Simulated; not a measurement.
# Li2As2S4, a composed functional: a self-consistent calculation at fixed positions

Program: an electronic-structure code (development build), plane waves with its own PAW datasets. The cell is a known structure type with other elements put in, at an estimated volume, with no exact symmetry. It was generated, and needn't be a real material.

## Input

Lengths are in Å, energies in eV and positions fractional. Keys for the starting density, mixing and convergence are left out.

```yaml
crystal:
  lattice:
    - [5.24700214, 0.06371956, -0.12791747]
    - [-0.07551591, 5.40968811, -0.04839904]
    - [-0.2079945, -0.31156671, 5.51360462]
  atoms:
    - { symbol: Li, position: [0.274715, 0.748086, 0.127783] }
    - { symbol: Li, position: [0.686828, 0.288127, 0.979966] }
    - { symbol: As, position: [0.189531, 0.266903, 0.477104] }
    - { symbol: As, position: [0.816915, 0.810571, 0.546616] }
    - { symbol: S, position: [0.27524, 0.7016, 0.521308] }
    - { symbol: S, position: [0.763945, 0.275559, 0.5429] }
    - { symbol: S, position: [0.285066, 0.251757, 0.989467] }
    - { symbol: S, position: [0.749122, 0.746482, 0.973453] }
kpoints:
  mp_grid: { grid: [4, 4, 3], shift: [0.5, 0.0, 0.0] }
magnetization:
  spin_polarized: false
scf:
  occupations: { method: fermi_dirac }
  lower_state_search: "off"
hamiltonian:
  pseudopotentials: { kind: paw }
  xc: { exchange: pbe, correlation: lda }
basis:
  ecutwfc: 420
```

## Result

- Free energy: -13879.1620 eV per cell, -1734.8953 eV per atom (its zero depends on the PAW datasets)
- Energy extrapolated to zero smearing: -13879.1375 eV per cell
- Valence electrons: 60
- k-points at the start of the run: 24
- Spin: not polarised

Electrons near each atom are the smooth valence density's integral over a sphere (radii in Å: Li 1.40, As 1.40, S 1.32). The spheres may overlap, only waves up to 11 Å⁻¹ are summed, and the values aren't ionic charges.

| Atom | Electrons |
|---|---|
| Li 1 | 2.75 |
| Li 2 | 2.96 |
| As 3 | 13.84 |
| As 4 | 13.74 |
| S 5 | 5.35 |
| S 6 | 5.35 |
| S 7 | 5.26 |
| S 8 | 5.25 |

Long-wave Fourier components of the smooth valence density, as the integral over the cell of the density times exp(-iG·r), in electrons:

| h k l | d, Å | Re | Im |
|---|---|---|---|
| 0 0 1 | 5.504 | -20.5 | 3.44 |
| 0 1 0 | 5.399 | 0.50 | -0.94 |
| 1 0 0 | 5.239 | 7.24 | -0.26 |
| 0 1 -1 | 3.986 | 0.95 | -0.56 |
| 1 0 -1 | 3.920 | -3.15 | 0.26 |
| 1 -1 0 | 3.770 | 17.9 | 4.42 |
| 1 1 0 | 3.749 | -14.7 | 5.48 |
| 0 1 1 | 3.735 | -4.58 | 1.43 |
| 1 0 1 | 3.681 | -17.0 | 1.88 |
| 1 1 -1 | 3.237 | 11.0 | -2.02 |
| 1 -1 1 | 3.111 | -9.57 | -4.57 |
| 1 -1 -1 | 3.110 | -11.7 | -9.30 |
| 1 1 1 | 2.976 | 6.51 | -4.55 |
| 0 0 2 | 2.752 | 27.0 | -4.30 |

This state isn't known to be the ground state.
